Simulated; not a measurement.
# Ir, PBE: a self-consistent calculation at fixed positions

Program: an electronic-structure code (development build), plane waves with its own PAW datasets. The system is an isolated atom, molecule or cluster in a periodic box.

## Input

Lengths are in Å, energies in eV and positions fractional. Keys for the starting density, mixing and convergence are left out.

```yaml
crystal:
  lattice:
    - [5.934338, 0.0, 0.0]
    - [0.0, 7.525874, 0.0]
    - [0.0, 0.0, 6.66804]
  atoms:
    - { symbol: Ir, position: [0.621103, 0.734834, 0.225218] }
kpoints:
  mp_grid: { grid: [1, 1, 1], shift: [0.0, 0.0, 0.0] }
magnetization:
  spin_polarized: false
scf:
  occupations: { method: fermi_dirac }
  lower_state_search: "off"
hamiltonian:
  pseudopotentials: { kind: paw }
  xc: pbe
basis:
  ecutwfc: 420
```

## Result

- Free energy: -11927.2661 eV per cell, -11927.2661 eV per atom (its zero depends on the PAW datasets)
- Energy extrapolated to zero smearing: -11926.9330 eV per cell
- Valence electrons: 17
- k-points at the start of the run: 1
- Spin: not polarised

Electrons near each atom are the smooth valence density's integral over a sphere (radii in Å: Ir 1.40). The spheres may overlap, only waves up to 11 Å⁻¹ are summed, and the values aren't ionic charges.

| Atom | Electrons |
|---|---|
| Ir 1 | 15.25 |

Long-wave Fourier components of the smooth valence density, as its integral over the cell times exp(-iG·r), in electrons:

| h k l | d, Å | Re | Im |
|---|---|---|---|
| 0 1 0 | 7.526 | -1.47 | 15.3 |
| 0 0 1 | 6.668 | 2.33 | -14.8 |
| 1 0 0 | 5.934 | -10.5 | 10.0 |
| 0 1 1 | 4.991 | 13.3 | 3.41 |
| 0 1 -1 | 4.991 | -13.7 | 0.83 |
| 1 1 0 | 4.660 | -8.21 | -10.5 |
| 1 -1 0 | 4.660 | 10.0 | 8.71 |
| 1 0 1 | 4.433 | 7.38 | 10.7 |
| 1 0 -1 | 4.433 | -10.3 | -7.89 |
| 1 1 1 | 3.820 | -10.4 | 5.83 |
| 1 1 -1 | 3.820 | 8.14 | -8.75 |
| 1 -1 1 | 3.820 | 9.14 | -7.70 |
| 1 -1 -1 | 3.820 | -6.33 | 10.1 |
| 0 2 0 | 3.763 | -11.7 | -2.25 |

This state isn't known to be the ground state.
